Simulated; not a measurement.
# Sr4H8, PBE: a self-consistent calculation at fixed positions

Program: an electronic-structure code (development build), plane waves with its own PAW datasets. The cell is disordered. It was generated, and needn't be a real material.

## Input

Lengths are in Å, energies in eV and positions fractional. Keys for the starting density, mixing and convergence are left out.

```yaml
crystal:
  lattice:
    - [5.71268, -0.259662, -0.360345]
    - [0.259879, 6.024882, -0.590798]
    - [0.332067, -0.636144, 5.377649]
  atoms:
    - { symbol: Sr, position: [0.309931, 0.466523, 0.62042] }
    - { symbol: Sr, position: [0.902614, 0.980449, 0.432997] }
    - { symbol: Sr, position: [0.283462, 0.028393, 0.943265] }
    - { symbol: Sr, position: [0.694641, 0.456811, 0.117366] }
    - { symbol: H, position: [0.260106, 0.500603, 0.185267] }
    - { symbol: H, position: [0.056482, 0.596748, 0.323289] }
    - { symbol: H, position: [0.351156, 0.716506, 0.322989] }
    - { symbol: H, position: [0.686213, 0.048377, 0.074313] }
    - { symbol: H, position: [0.907876, 0.772969, 0.77113] }
    - { symbol: H, position: [0.206159, 0.695153, 0.110772] }
    - { symbol: H, position: [0.865736, 0.091286, 0.928043] }
    - { symbol: H, position: [0.973645, 0.271356, 0.804278] }
kpoints:
  mp_grid: { grid: [3, 3, 4], shift: [0.0, 0.5, 0.0] }
magnetization:
  spin_polarized: false
scf:
  occupations: { method: fermi_dirac }
  lower_state_search: "off"
hamiltonian:
  pseudopotentials: { kind: paw }
  xc: pbe
basis:
  ecutwfc: 420
```

## Result

- Free energy: -14300.3271 eV per cell, -1191.6939 eV per atom (its zero depends on the PAW datasets)
- Energy extrapolated to zero smearing: -14300.2517 eV per cell
- Valence electrons: 48
- k-points at the start of the run: 19
- Spin: not polarised

Electrons near each atom are the smooth valence density's integral over a sphere (radii in Å: Sr 1.40, H 0.66). The spheres may overlap, only waves up to 11 Å⁻¹ are summed, and the values aren't ionic charges.

| Atom | Electrons |
|---|---|
| Sr 1 | 8.10 |
| Sr 2 | 8.08 |
| Sr 3 | 8.12 |
| Sr 4 | 8.10 |
| H 5 | 0.59 |
| H 6 | 0.63 |
| H 7 | 0.58 |
| H 8 | 0.63 |
| H 9 | 0.58 |
| H 10 | 0.59 |
| H 11 | 0.58 |
| H 12 | 0.63 |

Long-wave Fourier components of the smooth valence density, as the integral over the cell of the density times exp(-iG·r), in electrons:

| h k l | d, Å | Re | Im |
|---|---|---|---|
| 0 1 0 | 5.923 | -0.32 | -2.52 |
| 1 0 0 | 5.730 | 1.81 | -3.77 |
| 0 0 1 | 5.304 | 2.57 | -1.67 |
| 0 1 -1 | 4.444 | -0.89 | -4.25 |
| 1 1 0 | 4.128 | 8.19 | 2.36 |
| 1 -1 0 | 4.109 | 6.83 | -1.46 |
| 1 0 1 | 3.902 | 3.45 | -0.46 |
| 1 0 -1 | 3.883 | -13.3 | 1.17 |
| 0 1 1 | 3.593 | 3.18 | -1.55 |
| 1 -1 1 | 3.512 | -9.67 | -11.2 |
| 1 1 -1 | 3.510 | -1.16 | -9.49 |
| 1 1 1 | 3.053 | -3.88 | -15.9 |
| 1 -1 -1 | 3.035 | -3.29 | -13.2 |
| 0 2 0 | 2.962 | 15.9 | 1.81 |

This state isn't known to be the ground state.
